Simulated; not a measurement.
# PtMnSb, PBE +U: a self-consistent calculation at fixed positions

Program: an electronic-structure code (development build), plane waves with its own PAW datasets. The cell matches entry 1538786 of the Crystallography Open Database, at 1.032 times its volume per atom.

## Input

Lengths are in Å, energies in eV and positions fractional. Keys for the starting density, mixing and convergence are left out.

```yaml
crystal:
  lattice:
    - [0.0, 3.13323, 3.13323]
    - [3.13323, 0.0, 3.13323]
    - [3.13323, 3.13323, 0.0]
  atoms:
    - { symbol: Pt, position: [0.25, 0.25, 0.25] }
    - { symbol: Mn, position: [0.0, 0.0, 0.0] }
    - { symbol: Sb, position: [0.5, 0.5, 0.5] }
kpoints:
  mp_grid: { grid: [5, 5, 5], shift: [0.0, 0.0, 0.0] }
magnetization:
  spin_polarized: false
scf:
  occupations: { method: fermi_dirac, width: 0.0132 }
  lower_state_search: "off"
hamiltonian:
  pseudopotentials: { kind: paw }
  xc: pbe
  hubbard:
    projectors: all-electron-ortho-atomic
    sites: [{ species: Mn, l: d, u_eff: 5.39 }]
basis:
  ecutwfc: 420
```

## Result

- Free energy: -22900.6961 eV per cell, -7633.5654 eV per atom (its zero depends on the PAW datasets)
- Energy extrapolated to zero smearing: -22900.6961 eV per cell
- Valence electrons: 48
- k-points at the start of the run: 10
- Spin: not polarised

Electrons near each atom are the smooth valence density's integral over a sphere (radii in Å: Pt 1.40, Mn 1.40, Sb 1.40). The spheres may overlap, only waves up to 11 Å⁻¹ are summed, and the values aren't ionic charges.

| Atom | Electrons |
|---|---|
| Pt 1 | 17.13 |
| Mn 2 | 14.14 |
| Sb 3 | 13.19 |

Eigenvalues of the Hubbard occupation matrices (for one spin):

- Mn 2 3d: 0.29 0.29 0.29 0.98 0.98

Long-wave Fourier components of the smooth valence density, as its integral over the cell times exp(-iG·r), in electrons:

| h k l | d, Å | Re | Im |
|---|---|---|---|
| 0 0 1 | 3.618 | 1.28 | -12.6 |
| 0 1 0 | 3.618 | 1.28 | -12.6 |
| 1 0 0 | 3.618 | 1.28 | -12.6 |
| 1 1 1 | 3.618 | 1.28 | 12.6 |
| 0 1 1 | 3.133 | 8.52 | 0.00 |
| 1 0 1 | 3.133 | 8.52 | 0.00 |
| 1 1 0 | 3.133 | 8.52 | 0.00 |
| 0 1 -1 | 2.216 | 22.3 | 0.00 |
| 1 0 -1 | 2.216 | 22.3 | 0.00 |
| 1 1 2 | 2.216 | 22.3 | 0.00 |
| 1 2 1 | 2.216 | 22.3 | 0.00 |
| 1 -1 0 | 2.216 | 22.3 | 0.00 |
| 2 1 1 | 2.216 | 22.3 | 0.00 |
| 0 1 2 | 1.889 | 1.66 | 5.58 |

A later search on this cell and these settings reached a lower state, so the state above isn't the ground state.
